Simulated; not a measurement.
# SnTe2I6, PBEsol: a self-consistent calculation at fixed positions

Program: an electronic-structure code (development build), plane waves with its own PAW datasets. The cell is a known structure type with other elements put in, then strained and with its atoms displaced. It was generated, and needn't be a real material.

## Input

Lengths are in Å, energies in eV and positions fractional. Keys for the starting density, mixing and convergence are left out.

```yaml
crystal:
  lattice:
    - [-0.284543, 5.664836, 5.523922]
    - [5.582644, -0.432012, 5.671391]
    - [5.346509, 5.576169, -0.195876]
  atoms:
    - { symbol: Sn, position: [0.996247, 0.012397, 0.988101] }
    - { symbol: Te, position: [0.254945, 0.237423, 0.242155] }
    - { symbol: Te, position: [0.751272, 0.765462, 0.743879] }
    - { symbol: I, position: [0.763437, 0.259125, 0.235655] }
    - { symbol: I, position: [0.246218, 0.758976, 0.224506] }
    - { symbol: I, position: [0.234364, 0.74621, 0.779068] }
    - { symbol: I, position: [0.748513, 0.253063, 0.768] }
    - { symbol: I, position: [0.235609, 0.263401, 0.738235] }
    - { symbol: I, position: [0.742886, 0.768444, 0.264136] }
kpoints:
  mp_grid: { grid: [3, 3, 3], shift: [0.5, 0.0, 0.5] }
magnetization:
  spin_polarized: false
scf:
  occupations: { method: fermi_dirac }
  lower_state_search: "off"
hamiltonian:
  pseudopotentials: { kind: paw }
  xc: pbesol
basis:
  ecutwfc: 420
```

## Result

- Free energy: -64343.5948 eV per cell, -7149.2883 eV per atom (its zero depends on the PAW datasets)
- Energy extrapolated to zero smearing: -64343.3930 eV per cell
- Valence electrons: 148
- k-points at the start of the run: 14
- Spin: not polarised

Electrons near each atom are the smooth valence density's integral over a sphere (radii in Å: Sn 1.40, Te 1.40, I 1.40). The spheres may overlap, only waves up to 11 Å⁻¹ are summed, and the values aren't ionic charges.

| Atom | Electrons |
|---|---|
| Sn 1 | 12.28 |
| Te 2 | 13.73 |
| Te 3 | 13.73 |
| I 4 | 15.03 |
| I 5 | 15.00 |
| I 6 | 15.05 |
| I 7 | 15.02 |
| I 8 | 15.02 |
| I 9 | 15.00 |

Long-wave Fourier components of the smooth valence density, as its integral over the cell times exp(-iG·r), in electrons:

| h k l | d, Å | Re | Im |
|---|---|---|---|
| 0 1 0 | 6.898 | 14.5 | -1.02 |
| 1 0 0 | 6.675 | 15.5 | 0.37 |
| 0 0 1 | 6.533 | 17.9 | 0.81 |
| 1 1 1 | 6.244 | 17.0 | 0.04 |
| 1 0 1 | 5.810 | 13.6 | -0.06 |
| 1 1 0 | 5.688 | 13.3 | 0.17 |
| 0 1 1 | 5.589 | 13.2 | -2.62 |
| 1 -1 0 | 4.225 | 7.50 | 3.02 |
| 0 1 -1 | 4.192 | 7.85 | 1.82 |
| 1 0 -1 | 4.012 | 8.37 | -5.26 |
| 1 2 1 | 3.962 | 7.78 | 3.90 |
| 2 1 1 | 3.947 | 8.17 | -1.98 |
| 1 1 2 | 3.856 | 8.35 | 2.97 |
| 1 -1 1 | 3.636 | -0.60 | 0.96 |

This state isn't known to be the ground state.
